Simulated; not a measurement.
# Si4Pd4Ir4, r2SCAN +U: a self-consistent calculation at fixed positions

Program: an electronic-structure code (development build), plane waves with its own PAW datasets. The cell is a known structure type with other elements put in, at an estimated volume. It was generated, and needn't be a real material.

## Input

Lengths are in Å, energies in eV and positions fractional. Keys for the starting density, mixing and convergence are left out.

```yaml
crystal:
  lattice:
    - [0.0, 4.709227, 3.554873]
    - [0.0, -4.709227, 3.554873]
    - [5.439423, 0.0, -3.554873]
  atoms:
    - { symbol: Si, position: [0.698, 0.314, 0.966] }
    - { symbol: Si, position: [0.348, 0.732, 0.034] }
    - { symbol: Si, position: [0.482, 0.598, 0.534] }
    - { symbol: Si, position: [0.064, 0.948, 0.466] }
    - { symbol: Pd, position: [0.8667, 0.53984, 0.73014] }
    - { symbol: Pd, position: [0.8097, 0.13656, 0.26986] }
    - { symbol: Pd, position: [0.88656, 0.0597, 0.76986] }
    - { symbol: Pd, position: [0.28984, 0.1167, 0.23014] }
    - { symbol: Ir, position: [0.64864, 0.6168, 0.26544] }
    - { symbol: Ir, position: [0.35136, 0.3832, 0.73456] }
    - { symbol: Ir, position: [0.1332, 0.60136, 0.23456] }
    - { symbol: Ir, position: [0.3668, 0.89864, 0.76544] }
kpoints:
  mp_grid: { grid: [4, 4, 4], shift: [0.0, 0.0, 0.5] }
magnetization:
  spin_polarized: false
scf:
  occupations: { method: gaussian, width: 0.2442 }
  lower_state_search: "off"
hamiltonian:
  pseudopotentials: { kind: paw }
  xc: r2scan
  hubbard:
    projectors: all-electron-ortho-atomic
    sites: [{ species: Pd, l: d, u_eff: 3.71 }]
basis:
  ecutwfc: 500
```

## Result

- Free energy: -78296.8134 eV per cell, -6524.7345 eV per atom (its zero depends on the PAW datasets)
- Energy extrapolated to zero smearing: -78296.7713 eV per cell
- Valence electrons: 156
- k-points at the start of the run: 15
- Spin: not polarised

Electrons near each atom are the smooth valence density's integral over a sphere (radii in Å: Si 1.40, Pd 1.40, Ir 1.40). The spheres may overlap, only waves up to 11 Å⁻¹ are summed, and the values aren't ionic charges.

| Atom | Electrons |
|---|---|
| Si 1 | 4.49 |
| Si 2 | 4.49 |
| Si 3 | 4.49 |
| Si 4 | 4.49 |
| Pd 5 | 17.43 |
| Pd 6 | 17.43 |
| Pd 7 | 17.43 |
| Pd 8 | 17.43 |
| Ir 9 | 16.39 |
| Ir 10 | 16.39 |
| Ir 11 | 16.39 |
| Ir 12 | 16.39 |

Eigenvalues of the Hubbard occupation matrices (for one spin):

- Pd 5 4d: 0.92 0.93 0.96 0.98 0.98
- Pd 6 4d: 0.92 0.93 0.96 0.98 0.98
- Pd 7 4d: 0.92 0.93 0.96 0.98 0.98
- Pd 8 4d: 0.92 0.93 0.96 0.98 0.98

Long-wave Fourier components of the smooth valence density, as its integral over the cell times exp(-iG·r), in electrons:

| h k l | d, Å | Re | Im |
|---|---|---|---|
| 0 1 0 | 5.031 | -0.71 | -4.67 |
| 0 1 -1 | 5.031 | 4.67 | -0.71 |
| 1 0 0 | 5.031 | 4.67 | -0.71 |
| 1 0 -1 | 5.031 | -0.71 | -4.67 |
| 1 -1 1 | 3.560 | -5.87 | 0.00 |
| 1 -1 -1 | 3.560 | -5.87 | 0.00 |
| 0 1 1 | 3.056 | 2.24 | -1.66 |
| 0 1 -2 | 3.056 | -1.66 | -2.24 |
| 1 0 1 | 3.056 | -1.66 | -2.24 |
| 1 0 -2 | 3.056 | 2.24 | -1.66 |
| 1 1 0 | 2.976 | 2.63 | -6.22 |
| 1 1 -2 | 2.976 | 2.63 | -6.22 |
| 0 2 -1 | 2.837 | 43.7 | -17.9 |
| 2 0 -1 | 2.837 | 43.7 | -17.9 |

This state isn't known to be the ground state.
